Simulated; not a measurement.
# H4I6O2K2, r2SCAN: a self-consistent calculation at fixed positions

Program: an electronic-structure code (development build), plane waves with its own PAW datasets. The cell is a slab in vacuum. It was generated, and needn't be a real material.

## Input

Lengths are in Å, energies in eV and positions fractional. Keys for the starting density, mixing and convergence are left out.

```yaml
crystal:
  lattice:
    - [8.188387, 0.0, 0.0]
    - [0.229542, 4.542248, 0.0]
    - [0.0, 0.0, 26.03059381]
  atoms:
    - { symbol: H, position: [0.373027, 0.417886, 0.41974557] }
    - { symbol: H, position: [0.884826, 0.946146, 0.57583379] }
    - { symbol: H, position: [0.351018, 0.405022, 0.36231167] }
    - { symbol: H, position: [0.864015, 0.949572, 0.6327637] }
    - { symbol: I, position: [0.02196, 0.412331, 0.51153029] }
    - { symbol: I, position: [0.53084, 0.914187, 0.48602918] }
    - { symbol: O, position: [0.308221, 0.416388, 0.39879163] }
    - { symbol: O, position: [0.817651, 0.957575, 0.6032398] }
    - { symbol: I, position: [0.42956, 0.981377, 0.67346116] }
    - { symbol: I, position: [0.898689, 0.429841, 0.32653884] }
    - { symbol: K, position: [0.132886, 0.918805, 0.40949353] }
    - { symbol: K, position: [0.654928, 0.445968, 0.5856683] }
    - { symbol: I, position: [0.221403, 0.202687, 0.59174712] }
    - { symbol: I, position: [0.713498, 0.675558, 0.40697779] }
kpoints:
  mp_grid: { grid: [3, 4, 1], shift: [0.5, 0.5, 0.0] }
magnetization:
  spin_polarized: false
scf:
  occupations: { method: fermi_dirac }
  lower_state_search: "off"
hamiltonian:
  pseudopotentials: { kind: paw }
  xc: r2scan
efield:
  axis: 3
  dipole_correction: true
basis:
  ecutwfc: 500
```

## Result

- Free energy: -49458.6061 eV per cell, -3532.7576 eV per atom (its zero depends on the PAW datasets)
- Energy extrapolated to zero smearing: -49458.6061 eV per cell
- Valence electrons: 136
- k-points at the start of the run: 6
- Spin: not polarised

Electrons near each atom are the smooth valence density's integral over a sphere (radii in Å: H 0.66, I 1.40, O 0.95, K 1.40). The spheres may overlap, only waves up to 11 Å⁻¹ are summed, and the values aren't ionic charges.

| Atom | Electrons |
|---|---|
| H 1 | 1.77 |
| H 2 | 1.23 |
| H 3 | 0.92 |
| H 4 | 1.38 |
| I 5 | 15.13 |
| I 6 | 15.14 |
| O 7 | 6.18 |
| O 8 | 6.20 |
| I 9 | 15.08 |
| I 10 | 15.11 |
| K 11 | 7.82 |
| K 12 | 7.83 |
| I 13 | 15.04 |
| I 14 | 15.09 |

Long-wave Fourier components of the smooth valence density, as its integral over the cell times exp(-iG·r), in electrons:

| h k l | d, Å | Re | Im |
|---|---|---|---|
| 0 0 1 | 26.031 | -105 | -0.57 |
| 0 0 2 | 13.015 | 38.6 | 0.80 |
| 0 0 3 | 8.677 | 12.8 | -0.60 |
| 1 0 0 | 8.178 | -0.89 | 3.81 |
| 1 0 1 | 7.802 | 17.1 | -21.3 |
| 1 0 -1 | 7.802 | -16.7 | 16.6 |
| 1 0 2 | 6.925 | -16.6 | 12.9 |
| 1 0 -2 | 6.925 | 18.7 | -13.8 |
| 0 0 4 | 6.508 | -23.2 | 0.13 |
| 1 0 3 | 5.951 | 2.87 | 14.2 |
| 1 0 -3 | 5.951 | -5.43 | -11.0 |
| 0 0 5 | 5.206 | 8.51 | 0.30 |
| 1 0 4 | 5.092 | 7.44 | -31.5 |
| 1 0 -4 | 5.092 | -7.07 | 31.2 |

This state isn't known to be the ground state.
